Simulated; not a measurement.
# Lu2P2O8F6PdZn, PBE: a self-consistent calculation at fixed positions

Program: an electronic-structure code (development build), plane waves with its own PAW datasets. The cell is a stack of two films. It was generated, and needn't be a real material.

## Input

Lengths are in Å, energies in eV and positions fractional. Keys for the starting density, mixing and convergence are left out.

```yaml
crystal:
  lattice:
    - [5.27121, -0.009214, 0.020949]
    - [-2.019697, 5.08971, 0.026902]
    - [0.036931, 0.063864, 9.243609]
  atoms:
    - { symbol: Lu, position: [0.389635, 0.989414, 0.512835] }
    - { symbol: Lu, position: [0.997224, 0.36774, 0.371934] }
    - { symbol: P, position: [0.244423, 0.184564, 0.10514] }
    - { symbol: P, position: [0.603265, 0.73558, 0.261212] }
    - { symbol: O, position: [0.481816, 0.253787, 0.032477] }
    - { symbol: O, position: [0.56891, 0.799408, 0.048595] }
    - { symbol: O, position: [0.129153, 0.93365, 0.018874] }
    - { symbol: O, position: [0.785862, 0.596152, 0.24303] }
    - { symbol: O, position: [0.359168, 0.672396, 0.331983] }
    - { symbol: O, position: [0.016568, 0.334959, 0.105702] }
    - { symbol: O, position: [0.711059, 0.992767, 0.339534] }
    - { symbol: O, position: [0.26444, 0.148481, 0.307525] }
    - { symbol: F, position: [0.618052, 0.604719, 0.734849] }
    - { symbol: F, position: [0.105967, 0.714187, 0.618882] }
    - { symbol: F, position: [0.058848, 0.508225, 0.903264] }
    - { symbol: F, position: [0.557442, 0.936201, 0.939619] }
    - { symbol: F, position: [0.695798, 0.107742, 0.677501] }
    - { symbol: F, position: [0.1031, 0.027711, 0.803232] }
    - { symbol: Pd, position: [0.903386, 0.916254, 0.676862] }
    - { symbol: Zn, position: [0.612535, 0.2692, 0.847798] }
kpoints:
  mp_grid: { grid: [4, 4, 2], shift: [0.0, 0.5, 0.5] }
magnetization:
  spin_polarized: false
scf:
  occupations: { method: fermi_dirac }
  lower_state_search: "off"
hamiltonian:
  pseudopotentials: { kind: paw }
  xc: pbe
basis:
  ecutwfc: 420
```

## Result

- Free energy: -50639.7971 eV per cell, -2531.9899 eV per atom (its zero depends on the PAW datasets)
- Energy extrapolated to zero smearing: -50639.6849 eV per cell
- Valence electrons: 180
- k-points at the start of the run: 16
- Spin: not polarised

Electrons near each atom are the smooth valence density's integral over a sphere (radii in Å: Lu 1.40, P 1.39, O 0.95, F 0.96, Pd 1.40, Zn 1.40). The spheres may overlap, only waves up to 11 Å⁻¹ are summed, and the values aren't ionic charges.

| Atom | Electrons |
|---|---|
| Lu 1 | 23.20 |
| Lu 2 | 23.14 |
| P 3 | 9.29 |
| P 4 | 10.13 |
| O 5 | 6.18 |
| O 6 | 5.93 |
| O 7 | 5.79 |
| O 8 | 5.93 |
| O 9 | 6.20 |
| O 10 | 5.62 |
| O 11 | 6.04 |
| O 12 | 5.68 |
| F 13 | 6.76 |
| F 14 | 6.84 |
| F 15 | 6.57 |
| F 16 | 7.04 |
| F 17 | 6.90 |
| F 18 | 7.10 |
| Pd 19 | 19.68 |
| Zn 20 | 11.76 |

Long-wave Fourier components of the smooth valence density, as its integral over the cell times exp(-iG·r), in electrons:

| h k l | d, Å | Re | Im |
|---|---|---|---|
| 0 0 1 | 9.243 | -18.1 | 4.24 |
| 0 1 0 | 5.086 | 29.1 | -7.77 |
| 1 0 0 | 4.896 | 5.69 | 1.02 |
| 0 0 2 | 4.621 | -1.25 | 15.3 |
| 0 1 1 | 4.482 | -25.5 | 18.0 |
| 1 -1 0 | 4.445 | -21.9 | 0.48 |
| 0 1 -1 | 4.430 | -2.02 | -29.0 |
| 1 0 1 | 4.349 | -21.2 | 3.38 |
| 1 0 -1 | 4.304 | 5.08 | 12.2 |
| 1 -1 -1 | 4.007 | -3.94 | -13.6 |
| 1 -1 1 | 4.005 | 38.6 | 5.76 |
| 0 1 2 | 3.444 | 41.0 | -22.3 |
| 0 1 -2 | 3.397 | -5.80 | 18.6 |
| 1 0 2 | 3.382 | -16.5 | -24.4 |

This state isn't known to be the ground state.
